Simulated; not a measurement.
# Mo3Lu3Pb3, r2SCAN: a self-consistent calculation at fixed positions

Program: an electronic-structure code (development build), plane waves with its own PAW datasets. The cell is a known structure type with other elements put in, then strained and with its atoms displaced. It was generated, and needn't be a real material.

## Input

Lengths are in Å, energies in eV and positions fractional. Keys for the starting density, mixing and convergence are left out.

```yaml
crystal:
  lattice:
    - [2.470532, 4.248904, -0.003234]
    - [-2.515173, 4.274677, -0.03935]
    - [0.08046, -0.054774, 10.963427]
  atoms:
    - { symbol: Mo, position: [0.014263, 0.942914, 0.329621] }
    - { symbol: Mo, position: [0.046367, 0.979548, 0.66195] }
    - { symbol: Mo, position: [0.954257, 0.001511, 0.020555] }
    - { symbol: Lu, position: [0.675713, 0.663011, 0.209052] }
    - { symbol: Lu, position: [0.714178, 0.62386, 0.790763] }
    - { symbol: Lu, position: [0.290127, 0.348333, 0.477004] }
    - { symbol: Pb, position: [0.329358, 0.344144, 0.139249] }
    - { symbol: Pb, position: [0.369068, 0.323965, 0.821691] }
    - { symbol: Pb, position: [0.704119, 0.640859, 0.512766] }
kpoints:
  mp_grid: { grid: [4, 4, 2], shift: [0.5, 0.0, 0.5] }
magnetization:
  spin_polarized: false
scf:
  occupations: { method: gaussian, width: 0.0904 }
  lower_state_search: "off"
hamiltonian:
  pseudopotentials: { kind: paw }
  xc: r2scan
basis:
  ecutwfc: 500
```

## Result

- Free energy: -94889.1426 eV per cell, -10543.2381 eV per atom (its zero depends on the PAW datasets)
- Energy extrapolated to zero smearing: -94889.1233 eV per cell
- Valence electrons: 159
- k-points at the start of the run: 16
- Spin: not polarised

Electrons near each atom are the smooth valence density's integral over a sphere (radii in Å: Mo 1.40, Lu 1.40, Pb 1.40). The spheres may overlap, only waves up to 11 Å⁻¹ are summed, and the values aren't ionic charges.

| Atom | Electrons |
|---|---|
| Mo 1 | 12.32 |
| Mo 2 | 12.27 |
| Mo 3 | 12.16 |
| Lu 4 | 22.89 |
| Lu 5 | 22.94 |
| Lu 6 | 22.95 |
| Pb 7 | 12.16 |
| Pb 8 | 12.20 |
| Pb 9 | 12.31 |

Long-wave Fourier components of the smooth valence density, as its integral over the cell times exp(-iG·r), in electrons:

| h k l | d, Å | Re | Im |
|---|---|---|---|
| 0 0 1 | 10.962 | -10.8 | -2.73 |
| 0 0 2 | 5.481 | -15.3 | -1.51 |
| 0 1 0 | 4.322 | -23.3 | 10.4 |
| 1 0 0 | 4.284 | -3.24 | 10.7 |
| 1 1 0 | 4.261 | -18.5 | -5.07 |
| 0 1 -1 | 4.046 | 2.49 | 8.31 |
| 1 0 1 | 4.000 | -5.12 | 16.0 |
| 0 1 1 | 3.997 | 9.70 | 1.60 |
| 1 1 -1 | 3.985 | 2.71 | -4.40 |
| 1 0 -1 | 3.980 | 1.24 | 14.7 |
| 1 1 1 | 3.959 | 13.4 | -3.31 |
| 0 0 3 | 3.654 | -42.2 | -14.5 |
| 0 1 -2 | 3.424 | 3.37 | -23.7 |
| 1 0 2 | 3.388 | 10.3 | -31.5 |

This state isn't known to be the ground state.
